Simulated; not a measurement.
# Re4Sb2, a composed functional: a self-consistent calculation at fixed positions

Program: an electronic-structure code (development build), plane waves with its own PAW datasets. The cell is a known structure type with other elements put in, at an estimated volume. It was generated, and needn't be a real material.

## Input

Lengths are in Å, energies in eV and positions fractional. Keys for the starting density, mixing and convergence are left out.

```yaml
crystal:
  lattice:
    - [0.0, 3.95835941, 0.0]
    - [3.95835941, 0.0, 0.0]
    - [1.9791792, 1.9791792, -7.71004703]
  atoms:
    - { symbol: Re, position: [0.5, 0.0, 0.0] }
    - { symbol: Re, position: [0.0, 0.5, 0.0] }
    - { symbol: Re, position: [0.1791, 0.1791, 0.6418] }
    - { symbol: Re, position: [0.8209, 0.8209, 0.3582] }
    - { symbol: Sb, position: [0.36209, 0.36209, 0.27582] }
    - { symbol: Sb, position: [0.63791, 0.63791, 0.72418] }
kpoints:
  mp_grid: { grid: [5, 5, 3], shift: [0.5, 0.5, 0.0] }
magnetization:
  spin_polarized: false
scf:
  occupations: { method: fermi_dirac }
  lower_state_search: "off"
hamiltonian:
  pseudopotentials: { kind: paw }
  xc: { exchange: { rpbe: 0.9, pbe: 0.1 }, correlation: pbe }
basis:
  ecutwfc: 420
```

## Result

- Free energy: -56495.7601 eV per cell, -9415.9600 eV per atom (its zero depends on the PAW datasets)
- Energy extrapolated to zero smearing: -56495.6032 eV per cell
- Valence electrons: 90
- k-points at the start of the run: 24
- Spin: not polarised

Electrons near each atom are the smooth valence density's integral over a sphere (radii in Å: Re 1.40, Sb 1.40). The spheres may overlap, only waves up to 11 Å⁻¹ are summed, and the values aren't ionic charges.

| Atom | Electrons |
|---|---|
| Re 1 | 13.46 |
| Re 2 | 13.46 |
| Re 3 | 13.32 |
| Re 4 | 13.32 |
| Sb 5 | 13.25 |
| Sb 6 | 13.25 |

Long-wave Fourier components of the smooth valence density, as its integral over the cell times exp(-iG·r), in electrons:

| h k l | d, Å | Re | Im |
|---|---|---|---|
| 0 0 1 | 7.710 | 5.66 | 0.00 |
| 0 0 2 | 3.855 | -3.80 | 0.00 |
| 0 1 0 | 3.834 | -4.80 | 0.00 |
| 0 1 1 | 3.834 | -4.80 | 0.00 |
| 1 0 0 | 3.834 | -4.80 | 0.00 |
| 1 0 1 | 3.834 | -4.80 | 0.00 |
| 0 1 2 | 3.136 | -1.01 | 0.00 |
| 0 1 -1 | 3.136 | -1.01 | 0.00 |
| 1 0 2 | 3.136 | -1.01 | 0.00 |
| 1 0 -1 | 3.136 | -1.01 | 0.00 |
| 1 1 1 | 2.799 | 16.7 | 0.00 |
| 1 -1 0 | 2.799 | 16.7 | 0.00 |
| 1 1 0 | 2.631 | -25.2 | 0.00 |
| 1 -1 1 | 2.631 | -25.2 | 0.00 |

This state isn't known to be the ground state.
